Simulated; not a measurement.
# Dy4Pb2Pd4, PBE: a self-consistent calculation at fixed positions

Program: an electronic-structure code (development build), plane waves with its own PAW datasets. The cell matches entry 1532876 of the Crystallography Open Database, at 0.987 times its volume per atom.

## Input

Lengths are in Å, energies in eV and positions fractional. Keys for the starting density, mixing and convergence are left out.

```yaml
crystal:
  lattice:
    - [7.716209, 0.0, 0.0]
    - [0.0, 7.716209, 0.0]
    - [0.0, 0.0, 3.640991]
  atoms:
    - { symbol: Dy, position: [0.1726, 0.6726, 0.5] }
    - { symbol: Dy, position: [0.3274, 0.1726, 0.5] }
    - { symbol: Dy, position: [0.8274, 0.3274, 0.5] }
    - { symbol: Dy, position: [0.6726, 0.8274, 0.5] }
    - { symbol: Pb, position: [0.0, 0.0, 0.0] }
    - { symbol: Pb, position: [0.5, 0.5, 0.0] }
    - { symbol: Pd, position: [0.3741, 0.8741, 0.0] }
    - { symbol: Pd, position: [0.1259, 0.3741, 0.0] }
    - { symbol: Pd, position: [0.6259, 0.1259, 0.0] }
    - { symbol: Pd, position: [0.8741, 0.6259, 0.0] }
kpoints:
  mp_grid: { grid: [3, 3, 5], shift: [0.0, 0.0, 0.0] }
magnetization:
  spin_polarized: false
scf:
  occupations: { method: fermi_dirac }
  lower_state_search: "off"
hamiltonian:
  pseudopotentials: { kind: paw }
  xc: pbe
basis:
  ecutwfc: 420
```

## Result

- Free energy: -94119.0276 eV per cell, -9411.9028 eV per atom (its zero depends on the PAW datasets)
- Energy extrapolated to zero smearing: -94117.4840 eV per cell
- Valence electrons: 180
- k-points at the start of the run: 9
- Spin: not polarised

Electrons near each atom are the smooth valence density's integral over a sphere (radii in Å: Dy 1.40, Pb 1.40, Pd 1.40). The spheres may overlap, only waves up to 11 Å⁻¹ are summed, and the values aren't ionic charges.

| Atom | Electrons |
|---|---|
| Dy 1 | 17.99 |
| Dy 2 | 17.99 |
| Dy 3 | 17.99 |
| Dy 4 | 17.99 |
| Pb 5 | 12.11 |
| Pb 6 | 12.11 |
| Pd 7 | 17.39 |
| Pd 8 | 17.39 |
| Pd 9 | 17.39 |
| Pd 10 | 17.39 |

Long-wave Fourier components of the smooth valence density, as its integral over the cell times exp(-iG·r), in electrons:

| h k l | d, Å | Re | Im |
|---|---|---|---|
| 1 1 0 | 5.456 | -23.2 | 0.00 |
| 1 -1 0 | 5.456 | -23.2 | 0.00 |
| 0 2 0 | 3.858 | -15.2 | 0.00 |
| 2 0 0 | 3.858 | -15.2 | 0.00 |
| 0 0 1 | 3.641 | 14.1 | 0.00 |
| 1 2 0 | 3.451 | -3.89 | 0.00 |
| 1 -2 0 | 3.451 | 3.89 | 0.00 |
| 2 1 0 | 3.451 | 3.89 | 0.00 |
| 2 -1 0 | 3.451 | -3.89 | 0.00 |
| 1 1 1 | 3.029 | 3.05 | 0.00 |
| 1 1 -1 | 3.029 | 3.05 | 0.00 |
| 1 -1 1 | 3.029 | 3.05 | 0.00 |
| 1 -1 -1 | 3.029 | 3.05 | 0.00 |
| 2 2 0 | 2.728 | 28.5 | 0.00 |

This state isn't known to be the ground state.
